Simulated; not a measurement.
# HgSe3Cd, r2SCAN: a self-consistent calculation at fixed positions

Program: an electronic-structure code (development build), plane waves with its own PAW datasets. The cell is a crystal's, with a point defect. It was generated, and needn't be a real material.

## Input

Lengths are in Å, energies in eV and positions fractional. Keys for the starting density, mixing and convergence are left out.

```yaml
crystal:
  lattice:
    - [0.150548, -0.042945, 4.155546]
    - [5.980987, -5.770589, 2.334275]
    - [6.105326, 6.045477, -1.935131]
  atoms:
    - { symbol: Hg, position: [0.980291, 0.004396, 0.979368] }
    - { symbol: Se, position: [0.475744, 0.048055, 0.27585] }
    - { symbol: Se, position: [0.162001, 8.9e-05, 0.756971] }
    - { symbol: Se, position: [0.83943, 0.716219, 0.022426] }
    - { symbol: Cd, position: [0.696715, 0.53988, 0.514107] }
kpoints:
  mp_grid: { grid: [5, 3, 2], shift: [0.0, 0.5, 0.0] }
magnetization:
  spin_polarized: false
scf:
  occupations: { method: fermi_dirac }
  lower_state_search: "off"
hamiltonian:
  pseudopotentials: { kind: paw }
  xc: r2scan
basis:
  ecutwfc: 500
```

## Result

- Free energy: -38524.0957 eV per cell, -7704.8191 eV per atom (its zero depends on the PAW datasets)
- Energy extrapolated to zero smearing: -38523.8936 eV per cell
- Valence electrons: 88
- k-points at the start of the run: 16
- Spin: not polarised

Electrons near each atom are the smooth valence density's integral over a sphere (radii in Å: Hg 1.40, Se 1.40, Cd 1.40). The spheres may overlap, only waves up to 11 Å⁻¹ are summed, and the values aren't ionic charges.

| Atom | Electrons |
|---|---|
| Hg 1 | 18.63 |
| Se 2 | 14.54 |
| Se 3 | 14.96 |
| Se 4 | 14.58 |
| Cd 5 | 18.50 |

Long-wave Fourier components of the smooth valence density, as its integral over the cell times exp(-iG·r), in electrons:

| h k l | d, Å | Re | Im |
|---|---|---|---|
| 0 0 1 | 8.624 | 13.0 | 2.12 |
| 0 1 0 | 8.226 | 26.8 | 14.4 |
| 0 1 1 | 6.027 | 27.3 | 11.7 |
| 0 1 -1 | 5.881 | 32.2 | 7.67 |
| 0 0 2 | 4.312 | 18.1 | 2.85 |
| 0 2 0 | 4.113 | 40.7 | -20.9 |
| 1 1 0 | 4.009 | -1.40 | -18.8 |
| 1 1 -1 | 3.939 | -10.2 | -2.18 |
| 1 0 0 | 3.884 | 10.4 | 14.4 |
| 0 1 2 | 3.858 | -21.3 | 30.6 |
| 1 0 -1 | 3.840 | 19.6 | -21.7 |
| 0 1 -2 | 3.781 | -31.6 | 6.40 |
| 0 2 1 | 3.748 | -17.9 | 9.54 |
| 0 2 -1 | 3.678 | -4.34 | -4.31 |

This state isn't known to be the ground state.
